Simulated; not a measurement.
# TeK2, a composed functional: a self-consistent calculation at fixed positions

Program: an electronic-structure code (development build), plane waves with its own PAW datasets. The cell is strained, with displaced atoms. It was generated, and needn't be a real material.

## Input

Lengths are in Å, energies in eV and positions fractional. Keys for the starting density, mixing and convergence are left out.

```yaml
crystal:
  lattice:
    - [0.059713, 4.077113, 4.254183]
    - [4.404777, 0.063278, 4.250617]
    - [4.432391, 4.101161, 0.035665]
  atoms:
    - { symbol: Te, position: [0.989428, 0.008677, 0.00596] }
    - { symbol: K, position: [0.247434, 0.253231, 0.264631] }
    - { symbol: K, position: [0.752973, 0.755247, 0.733042] }
kpoints:
  mp_grid: { grid: [2, 2, 2], shift: [0, 0, 0] }
magnetization:
  spin_polarized: false
scf:
  occupations: { method: gaussian, width: 0.0655 }
hamiltonian:
  pseudopotentials: { kind: paw }
  xc: { preset: r2scan0, exx: 0.056 }
basis:
  ecutwfc: 500
```

## Result

The hybrid ran on the mesh above. Its free energy and density were then corrected to a 4×4×4 mesh, by adding the change that an r2SCAN run showed between the two meshes.

- Free energy: -10083.3564 eV per cell, -3361.1188 eV per atom (its zero depends on the PAW datasets)
- Valence electrons: 34
- k-points at the start of the run: 8
- Spin: not polarised

Electrons near each atom are the smooth valence density's integral over a sphere (radii in Å: Te 1.40, K 1.40). The spheres may overlap, only waves up to 11 Å⁻¹ are summed, and the values aren't ionic charges.

| Atom | Electrons |
|---|---|
| Te 1 | 14.13 |
| K 2 | 7.81 |
| K 3 | 7.81 |

Long-wave Fourier components of the smooth valence density, as its integral over the cell times exp(-iG·r), in electrons:

| h k l | d, Å | Re | Im |
|---|---|---|---|
| 1 1 1 | 4.934 | 14.2 | -0.36 |
| 0 0 1 | 4.879 | 11.7 | -0.50 |
| 1 0 0 | 4.844 | 13.3 | 0.87 |
| 0 1 0 | 4.835 | 13.1 | -0.71 |
| 0 1 1 | 4.388 | -0.62 | -0.89 |
| 1 1 0 | 4.234 | -0.66 | 0.50 |
| 1 0 1 | 4.057 | -0.68 | 0.27 |
| 1 2 1 | 3.058 | 19.7 | -1.24 |
| 1 0 -1 | 3.036 | 19.5 | 0.89 |
| 1 1 2 | 3.010 | 19.3 | -0.72 |
| 1 -1 0 | 2.949 | 19.0 | 1.36 |
| 2 1 1 | 2.943 | 19.1 | 0.16 |
| 0 1 -1 | 2.916 | 18.8 | -0.49 |
| 1 2 2 | 2.641 | 6.61 | -0.90 |

This state isn't known to be the ground state.
